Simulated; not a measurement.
# O7FY2Nb2, PBE: a self-consistent calculation at fixed positions

Program: an electronic-structure code (development build), plane waves with its own PAW datasets. The cell is a crystal's, with a point defect. It was generated, and needn't be a real material.

## Input

Lengths are in Å, energies in eV and positions fractional. Keys for the starting density, mixing and convergence are left out.

```yaml
crystal:
  lattice:
    - [3.668543, 5.648361, -0.044647]
    - [3.578302, -5.590341, 0.008085]
    - [3.814614, 0.048721, -3.94181]
  atoms:
    - { symbol: O, position: [0.300869, 0.208142, 0.650787] }
    - { symbol: F, position: [0.788229, 0.708004, 0.838371] }
    - { symbol: O, position: [0.718581, 0.804089, 0.343705] }
    - { symbol: O, position: [0.212666, 0.30016, 0.146069] }
    - { symbol: "Y", position: [0.625154, 0.378392, 0.729952] }
    - { symbol: "Y", position: [0.365214, 0.608487, 0.250003] }
    - { symbol: Nb, position: [0.127865, 0.829819, 0.761354] }
    - { symbol: Nb, position: [0.850013, 0.146107, 0.264221] }
    - { symbol: O, position: [0.569686, 0.007394, 0.705408] }
    - { symbol: O, position: [0.99347, 0.42926, 0.814236] }
    - { symbol: O, position: [0.408179, 0.984612, 0.29817] }
    - { symbol: O, position: [0.013403, 0.595361, 0.203632] }
kpoints:
  mp_grid: { grid: [4, 4, 5], shift: [0.5, 0.0, 0.0] }
magnetization:
  spin_polarized: false
scf:
  occupations: { method: fermi_dirac }
  lower_state_search: "off"
hamiltonian:
  pseudopotentials: { kind: paw }
  xc: pbe
basis:
  ecutwfc: 420
```

## Result

- Free energy: -21598.4572 eV per cell, -1799.8714 eV per atom (its zero depends on the PAW datasets)
- Energy extrapolated to zero smearing: -21598.3593 eV per cell
- Valence electrons: 97
- k-points at the start of the run: 40
- Spin: not polarised

Electrons near each atom are the smooth valence density's integral over a sphere (radii in Å: O 0.95, F 0.96, Y 1.40, Nb 1.40). The spheres may overlap, only waves up to 11 Å⁻¹ are summed, and the values aren't ionic charges.

| Atom | Electrons |
|---|---|
| O 1 | 5.69 |
| F 2 | 6.81 |
| O 3 | 5.73 |
| O 4 | 5.73 |
| Y 5 | 8.82 |
| Y 6 | 8.76 |
| Nb 7 | 11.98 |
| Nb 8 | 12.15 |
| O 9 | 5.75 |
| O 10 | 5.73 |
| O 11 | 5.70 |
| O 12 | 5.76 |

Long-wave Fourier components of the smooth valence density, as its integral over the cell times exp(-iG·r), in electrons:

| h k l | d, Å | Re | Im |
|---|---|---|---|
| 1 -1 0 | 5.619 | -5.67 | -1.44 |
| 1 0 1 | 4.952 | 7.28 | -1.72 |
| 0 1 1 | 4.881 | -10.3 | 0.76 |
| 1 0 0 | 4.715 | 3.00 | 0.47 |
| 0 1 0 | 4.697 | 0.24 | 2.03 |
| 0 0 1 | 3.922 | -0.05 | 0.74 |
| 1 1 1 | 3.618 | -1.80 | -1.98 |
| 1 -1 1 | 3.230 | 25.6 | 0.42 |
| 1 -1 -1 | 3.202 | -25.3 | -0.25 |
| 2 -1 1 | 3.116 | 3.76 | 0.05 |
| 1 -2 -1 | 3.064 | -4.60 | -1.64 |
| 2 0 1 | 3.064 | 24.1 | 1.75 |
| 2 -1 0 | 3.043 | -7.69 | 0.97 |
| 1 -2 0 | 3.029 | -9.89 | 0.40 |

This state isn't known to be the ground state.
